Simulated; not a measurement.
# CdNi9Mg2, PBE: a self-consistent calculation at fixed positions

Program: an electronic-structure code (development build), plane waves with its own PAW datasets. The cell is a known structure type with other elements put in, then strained and with its atoms displaced. It was generated, and needn't be a real material.

## Input

Lengths are in Å, energies in eV and positions fractional. Keys for the starting density, mixing and convergence are left out.

```yaml
crystal:
  lattice:
    - [4.865322, 0.000881, 0.010912]
    - [-2.431898, 4.20161, -0.011346]
    - [0.017127, -2.812357, 7.865188]
  atoms:
    - { symbol: Cd, position: [0.009873, 0.995707, 0.957003] }
    - { symbol: Ni, position: [0.461424, 0.032063, 0.531446] }
    - { symbol: Ni, position: [0.629087, 0.325192, 0.051192] }
    - { symbol: Ni, position: [0.358966, 0.686829, 0.017612] }
    - { symbol: Ni, position: [0.620861, 0.709969, 0.275527] }
    - { symbol: Ni, position: [0.54244, 0.18301, 0.275328] }
    - { symbol: Ni, position: [0.073459, 0.580399, 0.25209] }
    - { symbol: Ni, position: [0.418194, 0.35314, 0.735098] }
    - { symbol: Ni, position: [0.907784, 0.330517, 0.779356] }
    - { symbol: Ni, position: [0.42246, 0.805758, 0.724179] }
    - { symbol: Mg, position: [0.113868, 0.233521, 0.448869] }
    - { symbol: Mg, position: [0.898648, 0.71033, 0.596463] }
kpoints:
  mp_grid: { grid: [4, 5, 3], shift: [0.5, 0.5, 0.5] }
magnetization:
  spin_polarized: false
scf:
  occupations: { method: fermi_dirac }
  lower_state_search: "off"
hamiltonian:
  pseudopotentials: { kind: paw }
  xc: pbe
basis:
  ecutwfc: 420
```

## Result

- Free energy: -64657.8548 eV per cell, -5388.1546 eV per atom (its zero depends on the PAW datasets)
- Energy extrapolated to zero smearing: -64657.5923 eV per cell
- Valence electrons: 202
- k-points at the start of the run: 30
- Spin: not polarised

Electrons near each atom are the smooth valence density's integral over a sphere (radii in Å: Cd 1.40, Ni 1.38, Mg 1.40). The spheres may overlap, only waves up to 11 Å⁻¹ are summed, and the values aren't ionic charges.

| Atom | Electrons |
|---|---|
| Cd 1 | 18.77 |
| Ni 2 | 18.25 |
| Ni 3 | 17.86 |
| Ni 4 | 17.68 |
| Ni 5 | 17.82 |
| Ni 6 | 17.93 |
| Ni 7 | 17.77 |
| Ni 8 | 18.18 |
| Ni 9 | 17.80 |
| Ni 10 | 18.00 |
| Mg 11 | 9.22 |
| Mg 12 | 9.23 |

Long-wave Fourier components of the smooth valence density, as its integral over the cell times exp(-iG·r), in electrons:

| h k l | d, Å | Re | Im |
|---|---|---|---|
| 0 0 1 | 7.861 | 11.1 | 3.24 |
| 1 0 0 | 4.147 | -33.1 | -4.53 |
| 1 -1 0 | 4.141 | -24.4 | -3.96 |
| 0 1 -1 | 4.139 | -22.9 | -6.51 |
| 1 -1 1 | 3.971 | -4.43 | 11.8 |
| 1 0 -1 | 3.963 | -3.87 | -1.58 |
| 0 1 0 | 3.955 | -5.56 | -5.27 |
| 0 0 2 | 3.931 | -23.9 | -5.22 |
| 1 0 1 | 3.431 | 20.1 | 8.34 |
| 0 1 -2 | 3.426 | 24.2 | -7.90 |
| 1 -1 -1 | 3.418 | 16.0 | 1.34 |
| 1 -1 2 | 3.149 | -0.24 | 4.71 |
| 1 0 -2 | 3.138 | 12.5 | -30.3 |
| 0 1 1 | 3.133 | -2.73 | 9.03 |

This state isn't known to be the ground state.
